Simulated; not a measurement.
# KNO3, PBE: a self-consistent calculation at fixed positions

Program: an electronic-structure code (development build), plane waves with its own PAW datasets. The cell is disordered. It was generated, and needn't be a real material.

## Input

Lengths are in Å, energies in eV and positions fractional. Keys for the starting density, mixing and convergence are left out.

```yaml
crystal:
  lattice:
    - [3.476998, -0.438558, -0.598636]
    - [0.513912, 4.331716, -0.313803]
    - [0.63226, -0.8109, 5.432539]
  atoms:
    - { symbol: K, position: [0.497022, 0.033888, 0.548237] }
    - { symbol: "N", position: [0.569259, 0.624861, 0.912667] }
    - { symbol: O, position: [0.787172, 0.267501, 0.049901] }
    - { symbol: O, position: [0.057569, 0.585586, 0.74367] }
    - { symbol: O, position: [0.137369, 0.88115, 0.057918] }
kpoints:
  mp_grid: { grid: [5, 4, 4], shift: [0.5, 0.0, 0.0] }
magnetization:
  spin_polarized: false
scf:
  occupations: { method: fermi_dirac }
  lower_state_search: "off"
hamiltonian:
  pseudopotentials: { kind: paw }
  xc: pbe
basis:
  ecutwfc: 420
```

## Result

- Free energy: -3610.5112 eV per cell, -722.1022 eV per atom (its zero depends on the PAW datasets)
- Energy extrapolated to zero smearing: -3610.4275 eV per cell
- Valence electrons: 32
- k-points at the start of the run: 42
- Spin: not polarised

Electrons near each atom are the smooth valence density's integral over a sphere (radii in Å: K 1.40, N 1.02, O 0.95). The spheres may overlap, only waves up to 11 Å⁻¹ are summed, and the values aren't ionic charges.

| Atom | Electrons |
|---|---|
| K 1 | 7.81 |
| N 2 | 4.11 |
| O 3 | 5.20 |
| O 4 | 5.27 |
| O 5 | 5.19 |

Long-wave Fourier components of the smooth valence density, as the integral over the cell of the density times exp(-iG·r), in electrons:

| h k l | d, Å | Re | Im |
|---|---|---|---|
| 0 0 1 | 5.411 | 6.97 | 6.18 |
| 0 1 0 | 4.283 | 2.30 | 2.31 |
| 0 1 -1 | 3.747 | -0.99 | 6.46 |
| 1 0 0 | 3.553 | -0.38 | 0.74 |
| 0 1 1 | 3.070 | -7.34 | -2.99 |
| 1 0 -1 | 3.019 | 4.76 | 2.49 |
| 1 0 1 | 2.923 | 6.63 | 1.97 |
| 1 -1 0 | 2.738 | -10.0 | -4.29 |
| 1 1 0 | 2.731 | 1.58 | -0.42 |
| 0 0 2 | 2.706 | 7.05 | -5.50 |
| 1 1 -1 | 2.608 | 14.4 | 0.87 |
| 1 -1 1 | 2.550 | 1.75 | -3.68 |
| 0 1 -2 | 2.530 | 9.92 | 2.22 |
| 1 -1 -1 | 2.348 | 2.94 | 0.98 |

This state isn't known to be the ground state.
